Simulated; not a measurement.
# Cd2Zn2Zr2S2Ge2, revPBE: a self-consistent calculation at fixed positions

Program: an electronic-structure code (development build), plane waves with its own PAW datasets. The cell is a stack of two films. It was generated, and needn't be a real material.

## Input

Lengths are in Å, energies in eV and positions fractional. Keys for the starting density, mixing and convergence are left out.

```yaml
crystal:
  lattice:
    - [3.411574, -0.123943, 0.045976]
    - [0.123943, -3.386073, 0.138219]
    - [0.20774, -0.62453, 15.931432]
  atoms:
    - { symbol: Cd, position: [0.412644, 0.922877, 0.139749] }
    - { symbol: Cd, position: [0.425912, 0.911697, 0.319668] }
    - { symbol: Zn, position: [0.920386, 0.417455, 0.046435] }
    - { symbol: Zn, position: [0.91906, 0.430479, 0.227144] }
    - { symbol: Zr, position: [0.631812, 0.097974, 0.620577] }
    - { symbol: Zr, position: [0.140573, 0.594321, 0.881853] }
    - { symbol: S, position: [0.620266, 0.086731, 0.823336] }
    - { symbol: S, position: [0.134862, 0.599995, 0.680219] }
    - { symbol: Ge, position: [0.134385, 0.099785, 0.460181] }
    - { symbol: Ge, position: [0.639976, 0.615942, 0.461187] }
kpoints:
  mp_grid: { grid: [5, 5, 2], shift: [0.0, 0.5, 0.5] }
magnetization:
  spin_polarized: false
scf:
  occupations: { method: fermi_dirac, width: 0.0685 }
  lower_state_search: "off"
hamiltonian:
  pseudopotentials: { kind: paw }
  xc: revpbe
basis:
  ecutwfc: 420
```

## Result

- Free energy: -41953.0363 eV per cell, -4195.3036 eV per atom (its zero depends on the PAW datasets)
- Energy extrapolated to zero smearing: -41953.0013 eV per cell
- Valence electrons: 128
- k-points at the start of the run: 25
- Spin: not polarised

Electrons near each atom are the smooth valence density's integral over a sphere (radii in Å: Cd 1.40, Zn 1.40, Zr 1.40, S 1.32, Ge 1.40). The spheres may overlap, only waves up to 11 Å⁻¹ are summed, and the values aren't ionic charges.

| Atom | Electrons |
|---|---|
| Cd 1 | 18.87 |
| Cd 2 | 18.96 |
| Zn 3 | 11.16 |
| Zn 4 | 11.26 |
| Zr 5 | 10.10 |
| Zr 6 | 10.08 |
| S 7 | 5.56 |
| S 8 | 5.54 |
| Ge 9 | 13.40 |
| Ge 10 | 13.44 |

Long-wave Fourier components of the smooth valence density, as its integral over the cell times exp(-iG·r), in electrons:

| h k l | d, Å | Re | Im |
|---|---|---|---|
| 0 0 1 | 15.890 | -9.23 | -28.4 |
| 0 0 2 | 7.945 | 1.19 | -0.89 |
| 0 0 3 | 5.296 | -13.7 | -6.57 |
| 0 0 4 | 3.972 | -10.3 | 5.65 |
| 1 0 0 | 3.404 | -9.83 | -5.59 |
| 0 1 0 | 3.372 | 9.89 | 7.04 |
| 0 1 1 | 3.352 | -4.89 | -11.3 |
| 1 0 1 | 3.344 | 4.65 | 7.70 |
| 1 0 -1 | 3.314 | 16.1 | -13.4 |
| 0 1 -1 | 3.247 | -18.6 | 9.95 |
| 0 1 2 | 3.195 | -15.9 | -8.16 |
| 0 0 5 | 3.178 | -16.0 | -23.5 |
| 1 0 2 | 3.154 | 16.8 | 6.06 |
| 1 0 -2 | 3.104 | 2.40 | 4.07 |

This state isn't known to be the ground state.
